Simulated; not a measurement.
# Mn2N6C6Na2, r2SCAN: a self-consistent calculation at fixed positions

Program: an electronic-structure code (development build), plane waves with its own PAW datasets. The cell is strained, with displaced atoms. It was generated, and needn't be a real material.

## Input

Lengths are in Å, energies in eV and positions fractional. Keys for the starting density, mixing and convergence are left out.

```yaml
crystal:
  lattice:
    - [6.704345, 0.059121, 0.106779]
    - [-3.300973, 5.565568, -0.10845]
    - [-3.231508, 1.773798, 6.343435]
  atoms:
    - { symbol: Mn, position: [0.977771, 0.989724, 0.988587] }
    - { symbol: Mn, position: [0.506035, 0.515989, 0.478682] }
    - { symbol: "N", position: [0.415121, 0.256359, 0.308024] }
    - { symbol: "N", position: [0.736464, 0.876889, 0.300788] }
    - { symbol: "N", position: [0.125559, 0.551246, 0.320866] }
    - { symbol: "N", position: [0.560722, 0.699707, 0.71218] }
    - { symbol: "N", position: [0.299637, 0.153326, 0.686158] }
    - { symbol: "N", position: [0.872172, 0.446007, 0.702128] }
    - { symbol: C, position: [0.270063, 0.196167, 0.162814] }
    - { symbol: C, position: [0.854047, 0.947355, 0.183338] }
    - { symbol: C, position: [0.069858, 0.71568, 0.173787] }
    - { symbol: C, position: [0.708405, 0.823972, 0.820107] }
    - { symbol: C, position: [0.175134, 0.083808, 0.808864] }
    - { symbol: C, position: [0.92883, 0.282637, 0.807679] }
    - { symbol: Na, position: [0.193181, 0.808646, 0.576602] }
    - { symbol: Na, position: [0.823911, 0.195472, 0.442473] }
kpoints:
  mp_grid: { grid: [3, 4, 3], shift: [0.0, 0.0, 0.0] }
magnetization:
  spin_polarized: false
scf:
  occupations: { method: fermi_dirac }
  lower_state_search: "off"
hamiltonian:
  pseudopotentials: { kind: paw }
  xc: r2scan
basis:
  ecutwfc: 500
```

## Result

- Free energy: -14600.5243 eV per cell, -912.5328 eV per atom (its zero depends on the PAW datasets)
- Energy extrapolated to zero smearing: -14600.3410 eV per cell
- Valence electrons: 102
- k-points at the start of the run: 19
- Spin: not polarised

Electrons near each atom are the smooth valence density's integral over a sphere (radii in Å: Mn 1.40, N 1.02, C 1.06, Na 1.40). The spheres may overlap, only waves up to 11 Å⁻¹ are summed, and the values aren't ionic charges.

| Atom | Electrons |
|---|---|
| Mn 1 | 16.46 |
| Mn 2 | 13.86 |
| N 3 | 5.41 |
| N 4 | 5.27 |
| N 5 | 5.20 |
| N 6 | 5.39 |
| N 7 | 5.10 |
| N 8 | 5.38 |
| C 9 | 4.65 |
| C 10 | 4.56 |
| C 11 | 4.33 |
| C 12 | 4.82 |
| C 13 | 4.19 |
| C 14 | 4.71 |
| Na 15 | 8.27 |
| Na 16 | 8.29 |

Long-wave Fourier components of the smooth valence density, as its integral over the cell times exp(-iG·r), in electrons:

| h k l | d, Å | Re | Im |
|---|---|---|---|
| 0 0 1 | 6.412 | -15.0 | 0.81 |
| 1 0 0 | 5.577 | 11.2 | 1.33 |
| 1 -1 -1 | 5.412 | 9.88 | 1.80 |
| 0 1 0 | 5.400 | 8.65 | 0.52 |
| 1 -1 0 | 4.988 | 24.0 | 2.56 |
| 1 0 -1 | 4.926 | 22.3 | 1.20 |
| 0 1 1 | 4.794 | 22.4 | 1.80 |
| 1 0 1 | 3.733 | 22.4 | 2.55 |
| 0 1 -1 | 3.683 | 24.3 | -0.41 |
| 1 -1 -2 | 3.610 | 23.8 | -2.90 |
| 2 -1 -1 | 3.350 | 25.0 | 0.22 |
| 1 1 0 | 3.284 | 20.8 | 0.56 |
| 1 -1 1 | 3.246 | 14.3 | -1.52 |
| 1 -2 -1 | 3.233 | 20.6 | 1.13 |

This state isn't known to be the ground state.
